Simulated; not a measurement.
# Rb2O4, HSE06: a self-consistent calculation at fixed positions

Program: an electronic-structure code (development build), plane waves with its own PAW datasets. The cell is strained, with displaced atoms. It was generated, and needn't be a real material.

## Input

Lengths are in Å, energies in eV and positions fractional. Keys for the starting density, mixing and convergence are left out.

```yaml
crystal:
  lattice:
    - [-2.154416, 2.008728, 3.550868]
    - [4.40566, 0.031755, 0.03928]
    - [2.217927, 6.247501, -3.646126]
  atoms:
    - { symbol: Rb, position: [0.001187, 0.002916, 0.001193] }
    - { symbol: Rb, position: [0.514639, 0.01419, 0.500278] }
    - { symbol: O, position: [0.101596, 0.413701, 0.293188] }
    - { symbol: O, position: [0.588812, 0.399605, 0.799059] }
    - { symbol: O, position: [0.356816, 0.588774, 0.203329] }
    - { symbol: O, position: [0.897231, 0.581021, 0.716807] }
kpoints:
  mp_grid: { grid: [3, 3, 2], shift: [0, 0, 0] }
magnetization:
  spin_polarized: false
scf:
  occupations: { method: fermi_dirac, width: 0.0103 }
hamiltonian:
  pseudopotentials: { kind: paw }
  xc: hse06
basis:
  ecutwfc: 420
```

## Result

The hybrid ran on the mesh above. Its free energy and density were then corrected to a 5×5×3 mesh, by adding the change that a PBE run showed between the two meshes.

- Free energy: -8801.1144 eV per cell, -1466.8524 eV per atom (its zero depends on the PAW datasets)
- Valence electrons: 42
- k-points at the start of the run: 10
- Spin: not polarised

Electrons near each atom are the smooth valence density's integral over a sphere (radii in Å: Rb 1.40, O 0.95). The spheres may overlap, only waves up to 11 Å⁻¹ are summed, and the values aren't ionic charges.

| Atom | Electrons |
|---|---|
| Rb 1 | 7.46 |
| Rb 2 | 7.44 |
| O 3 | 5.96 |
| O 4 | 5.63 |
| O 5 | 5.96 |
| O 6 | 5.63 |

Long-wave Fourier components of the smooth valence density, as the integral over the cell of the density times exp(-iG·r), in electrons:

| h k l | d, Å | Re | Im |
|---|---|---|---|
| 0 0 1 | 7.229 | 0.69 | 0.14 |
| 1 0 0 | 4.103 | 0.69 | -0.72 |
| 0 1 0 | 3.786 | -6.01 | -1.02 |
| 0 1 1 | 3.779 | 0.10 | 0.33 |
| 1 -1 -1 | 3.725 | -5.53 | -1.23 |
| 1 -1 0 | 3.705 | -1.45 | 0.26 |
| 0 0 2 | 3.615 | -6.22 | 0.56 |
| 1 0 -1 | 3.593 | 17.5 | 0.34 |
| 1 0 1 | 3.544 | -5.38 | -1.68 |
| 0 1 -1 | 3.046 | -0.74 | 0.45 |
| 0 1 2 | 3.035 | 26.1 | -0.75 |
| 1 -1 -2 | 3.022 | 0.25 | -0.43 |
| 1 -1 1 | 2.989 | 25.3 | 0.70 |
| 1 0 -2 | 2.734 | -0.07 | 1.28 |

This state isn't known to be the ground state.
